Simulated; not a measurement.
# CsTa3O10Ca2, r2SCAN: a self-consistent calculation at fixed positions

Program: an electronic-structure code (development build), plane waves with its own PAW datasets. The cell is strained, with displaced atoms. It was generated, and needn't be a real material.

## Input

Lengths are in Å, energies in eV and positions fractional. Keys for the starting density, mixing and convergence are left out.

```yaml
crystal:
  lattice:
    - [4.00494931, -0.03002995, 0.02988318]
    - [-0.03002995, 3.9455301, -0.01091702]
    - [0.11791099, -0.04307562, 15.48641543]
  atoms:
    - { symbol: Cs, position: [0.50388768, 0.49990562, 0.49765905] }
    - { symbol: Ta, position: [0.00103967, 0.00583416, 0.99884054] }
    - { symbol: Ta, position: [0.0026035, 0.00638277, 0.27505631] }
    - { symbol: Ta, position: [0.00309848, 0.99901981, 0.72258895] }
    - { symbol: O, position: [0.00100652, 0.50239594, 0.25676469] }
    - { symbol: O, position: [0.49646089, 0.00962048, 0.25473046] }
    - { symbol: O, position: [0.99808487, 0.50155071, 0.74467405] }
    - { symbol: O, position: [0.49859844, 0.00206895, 0.74212632] }
    - { symbol: O, position: [0.99358782, 0.00289877, 0.12463508] }
    - { symbol: O, position: [0.00310906, 0.99878735, 0.87440888] }
    - { symbol: O, position: [0.00138039, 0.99896889, 0.3896342] }
    - { symbol: O, position: [0.00093569, 0.00456474, 0.61018312] }
    - { symbol: Ca, position: [0.49508432, 0.50108162, 0.14643085] }
    - { symbol: Ca, position: [0.4992498, 0.4952442, 0.85425705] }
    - { symbol: O, position: [0.99716113, 0.50350751, 0.99907933] }
    - { symbol: O, position: [0.50237404, 0.99581639, 0.99998462] }
kpoints:
  mp_grid: { grid: [5, 5, 2], shift: [0.0, 0.5, 0.5] }
magnetization:
  spin_polarized: false
scf:
  occupations: { method: gaussian, width: 0.048 }
  lower_state_search: "off"
hamiltonian:
  pseudopotentials: { kind: paw }
  xc: r2scan
basis:
  ecutwfc: 500
```

## Result

- Free energy: -44871.9406 eV per cell, -2804.4963 eV per atom (its zero depends on the PAW datasets)
- Energy extrapolated to zero smearing: -44871.9406 eV per cell
- Valence electrons: 128
- k-points at the start of the run: 25
- Spin: not polarised

Electrons near each atom are the smooth valence density's integral over a sphere (radii in Å: Cs 1.40, Ta 1.40, O 0.95, Ca 1.40). The spheres may overlap, only waves up to 11 Å⁻¹ are summed, and the values aren't ionic charges.

| Atom | Electrons |
|---|---|
| Cs 1 | 6.68 |
| Ta 2 | 12.00 |
| Ta 3 | 11.98 |
| Ta 4 | 12.07 |
| O 5 | 5.82 |
| O 6 | 5.80 |
| O 7 | 5.82 |
| O 8 | 5.79 |
| O 9 | 5.76 |
| O 10 | 5.77 |
| O 11 | 5.76 |
| O 12 | 5.79 |
| Ca 13 | 8.29 |
| Ca 14 | 8.28 |
| O 15 | 5.84 |
| O 16 | 5.81 |

Long-wave Fourier components of the smooth valence density, as its integral over the cell times exp(-iG·r), in electrons:

| h k l | d, Å | Re | Im |
|---|---|---|---|
| 0 0 1 | 15.485 | 21.8 | -0.04 |
| 0 0 2 | 7.742 | -16.8 | 0.03 |
| 0 0 3 | 5.162 | 9.97 | 0.28 |
| 1 0 0 | 4.004 | 27.7 | -0.42 |
| 0 1 0 | 3.945 | 27.5 | -0.92 |
| 1 0 1 | 3.891 | 1.16 | 0.22 |
| 0 0 4 | 3.871 | 24.5 | 1.18 |
| 1 0 -1 | 3.863 | 1.28 | -0.12 |
| 0 1 -1 | 3.828 | 1.51 | -0.16 |
| 0 1 1 | 3.818 | 0.75 | 0.07 |
| 1 0 2 | 3.579 | -5.44 | 0.78 |
| 1 0 -2 | 3.535 | -5.65 | 0.53 |
| 0 1 -2 | 3.523 | -5.49 | 1.04 |
| 0 1 2 | 3.507 | -5.39 | -0.11 |

This state isn't known to be the ground state.
